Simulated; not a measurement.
# B8Ag8Sr3, PBE: a self-consistent calculation at fixed positions

Program: an electronic-structure code (development build), plane waves with its own PAW datasets. The cell is a crystal's, with a point defect. It was generated, and needn't be a real material.

## Input

Lengths are in Å, energies in eV and positions fractional. Keys for the starting density, mixing and convergence are left out.

```yaml
crystal:
  lattice:
    - [-2.091281, 2.103457, 5.078897]
    - [6.235377, 2.269426, 4.993455]
    - [2.257251, 5.983838, -4.873062]
  atoms:
    - { symbol: B, position: [0.890919, 0.191943, 0.308815] }
    - { symbol: B, position: [0.394145, 0.686817, 0.305631] }
    - { symbol: B, position: [0.388075, 0.193795, 0.816625] }
    - { symbol: B, position: [0.891219, 0.693346, 0.804154] }
    - { symbol: B, position: [0.098541, 0.303485, 0.187006] }
    - { symbol: B, position: [0.610551, 0.796801, 0.204908] }
    - { symbol: B, position: [0.605122, 0.308797, 0.690376] }
    - { symbol: B, position: [0.109756, 0.79974, 0.694219] }
    - { symbol: Ag, position: [0.98072, 0.123657, 0.620516] }
    - { symbol: Ag, position: [0.501284, 0.620895, 0.62338] }
    - { symbol: Ag, position: [0.486849, 0.122102, 0.120542] }
    - { symbol: Ag, position: [0.991324, 0.629532, 0.12129] }
    - { symbol: Ag, position: [0.990879, 0.381388, 0.870717] }
    - { symbol: Ag, position: [0.503002, 0.878353, 0.880236] }
    - { symbol: Ag, position: [0.49165, 0.375892, 0.368463] }
    - { symbol: Ag, position: [0.010208, 0.877166, 0.38584] }
    - { symbol: Sr, position: [0.99402, 0.999668, 0.997077] }
    - { symbol: Sr, position: [0.500099, 8.2e-05, 0.496984] }
    - { symbol: Sr, position: [0.008146, 0.503457, 0.504853] }
kpoints:
  mp_grid: { grid: [4, 3, 3], shift: [0.5, 0.5, 0.0] }
magnetization:
  spin_polarized: false
scf:
  occupations: { method: cold, width: 0.0137 }
  lower_state_search: "off"
hamiltonian:
  pseudopotentials: { kind: paw }
  xc: pbe
basis:
  ecutwfc: 420
```

## Result

- Free energy: -72590.7063 eV per cell, -3820.5635 eV per atom (its zero depends on the PAW datasets)
- Energy extrapolated to zero smearing: -72590.7065 eV per cell
- Valence electrons: 206
- k-points at the start of the run: 18
- Spin: not polarised

Electrons near each atom are the smooth valence density's integral over a sphere (radii in Å: B 1.15, Ag 1.40, Sr 1.40). The spheres may overlap, only waves up to 11 Å⁻¹ are summed, and the values aren't ionic charges.

| Atom | Electrons |
|---|---|
| B 1 | 2.34 |
| B 2 | 2.36 |
| B 3 | 2.35 |
| B 4 | 2.36 |
| B 5 | 2.32 |
| B 6 | 2.34 |
| B 7 | 2.34 |
| B 8 | 2.35 |
| Ag 9 | 18.19 |
| Ag 10 | 18.16 |
| Ag 11 | 18.16 |
| Ag 12 | 18.12 |
| Ag 13 | 18.14 |
| Ag 14 | 18.13 |
| Ag 15 | 18.14 |
| Ag 16 | 18.19 |
| Sr 17 | 8.10 |
| Sr 18 | 8.10 |
| Sr 19 | 8.10 |

Long-wave Fourier components of the smooth valence density, as its integral over the cell times exp(-iG·r), in electrons:

| h k l | d, Å | Re | Im |
|---|---|---|---|
| 0 1 0 | 7.623 | 8.42 | 0.77 |
| 0 0 1 | 7.359 | -8.52 | 0.63 |
| 0 1 1 | 5.918 | 7.33 | -0.68 |
| 1 1 0 | 5.274 | -6.91 | 0.85 |
| 1 0 -1 | 5.260 | 9.06 | -1.42 |
| 1 0 0 | 5.049 | 7.10 | 0.98 |
| 1 1 -1 | 5.000 | -104 | -2.81 |
| 0 1 -1 | 4.834 | 7.08 | 0.68 |
| 1 -1 -1 | 3.871 | 6.62 | 0.07 |
| 1 2 0 | 3.861 | 6.58 | -0.35 |
| 1 1 1 | 3.811 | -0.20 | -0.45 |
| 0 2 0 | 3.811 | 9.72 | -0.70 |
| 1 0 -2 | 3.780 | 5.55 | 0.37 |
| 0 2 1 | 3.699 | -6.13 | 1.81 |

This state isn't known to be the ground state.
